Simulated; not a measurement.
# ZrCd4As3, a composed functional: a self-consistent calculation at fixed positions

Program: an electronic-structure code (development build), plane waves with its own PAW datasets. The cell is a known structure type with other elements put in, at an estimated volume. It was generated, and needn't be a real material.

## Input

Lengths are in Å, energies in eV and positions fractional. Keys for the starting density, mixing and convergence are left out.

```yaml
crystal:
  lattice:
    - [2.194624, 3.801193, 0.0]
    - [-2.194624, 3.801193, 0.0]
    - [0.0, -2.534129, 11.062291]
  atoms:
    - { symbol: Zr, position: [0.5, 0.5, 0.5] }
    - { symbol: Cd, position: [0.09568, 0.09568, 0.28704] }
    - { symbol: Cd, position: [0.90432, 0.90432, 0.71296] }
    - { symbol: Cd, position: [0.29908, 0.29908, 0.89724] }
    - { symbol: Cd, position: [0.70092, 0.70092, 0.10276] }
    - { symbol: As, position: [0.22053, 0.22053, 0.66159] }
    - { symbol: As, position: [0.77947, 0.77947, 0.33841] }
    - { symbol: As, position: [0.0, 0.0, 0.0] }
kpoints:
  mp_grid: { grid: [5, 5, 2], shift: [0.5, 0.5, 0.0] }
magnetization:
  spin_polarized: false
scf:
  occupations: { method: fermi_dirac }
  lower_state_search: "off"
hamiltonian:
  pseudopotentials: { kind: paw }
  xc:
    exchange: { pbe: { weight: 1.0, kappa: 0.606, mu: 0.2631 } }
    correlation: { pbe: { weight: 1.0, beta: 0.0775 } }
basis:
  ecutwfc: 420
```

## Result

- Free energy: -51922.4995 eV per cell, -6490.3124 eV per atom (its zero depends on the PAW datasets)
- Energy extrapolated to zero smearing: -51922.4124 eV per cell
- Valence electrons: 137
- k-points at the start of the run: 18
- Spin: not polarised

Electrons near each atom are the smooth valence density's integral over a sphere (radii in Å: Zr 1.40, Cd 1.40, As 1.40). The spheres may overlap, only waves up to 11 Å⁻¹ are summed, and the values aren't ionic charges.

| Atom | Electrons |
|---|---|
| Zr 1 | 9.80 |
| Cd 2 | 18.85 |
| Cd 3 | 18.85 |
| Cd 4 | 18.77 |
| Cd 5 | 18.77 |
| As 6 | 14.21 |
| As 7 | 14.21 |
| As 8 | 14.07 |

Long-wave Fourier components of the smooth valence density, as its integral over the cell times exp(-iG·r), in electrons:

| h k l | d, Å | Re | Im |
|---|---|---|---|
| 0 0 1 | 11.062 | 9.90 | 0.00 |
| 0 0 2 | 5.531 | -10.8 | 0.00 |
| 1 1 -1 | 3.776 | 24.3 | 0.00 |
| 0 1 0 | 3.776 | 24.3 | 0.00 |
| 1 0 0 | 3.776 | 24.3 | 0.00 |
| 1 1 0 | 3.705 | -16.4 | 0.00 |
| 0 1 -1 | 3.705 | -16.4 | 0.00 |
| 1 0 -1 | 3.705 | -16.4 | 0.00 |
| 0 0 3 | 3.687 | 35.4 | 0.00 |
| 1 1 -2 | 3.456 | 22.0 | 0.00 |
| 0 1 1 | 3.456 | 21.9 | 0.00 |
| 1 0 1 | 3.456 | 21.9 | 0.00 |
| 1 1 1 | 3.299 | -35.5 | 0.00 |
| 0 1 -2 | 3.299 | -35.5 | 0.00 |

This state isn't known to be the ground state.
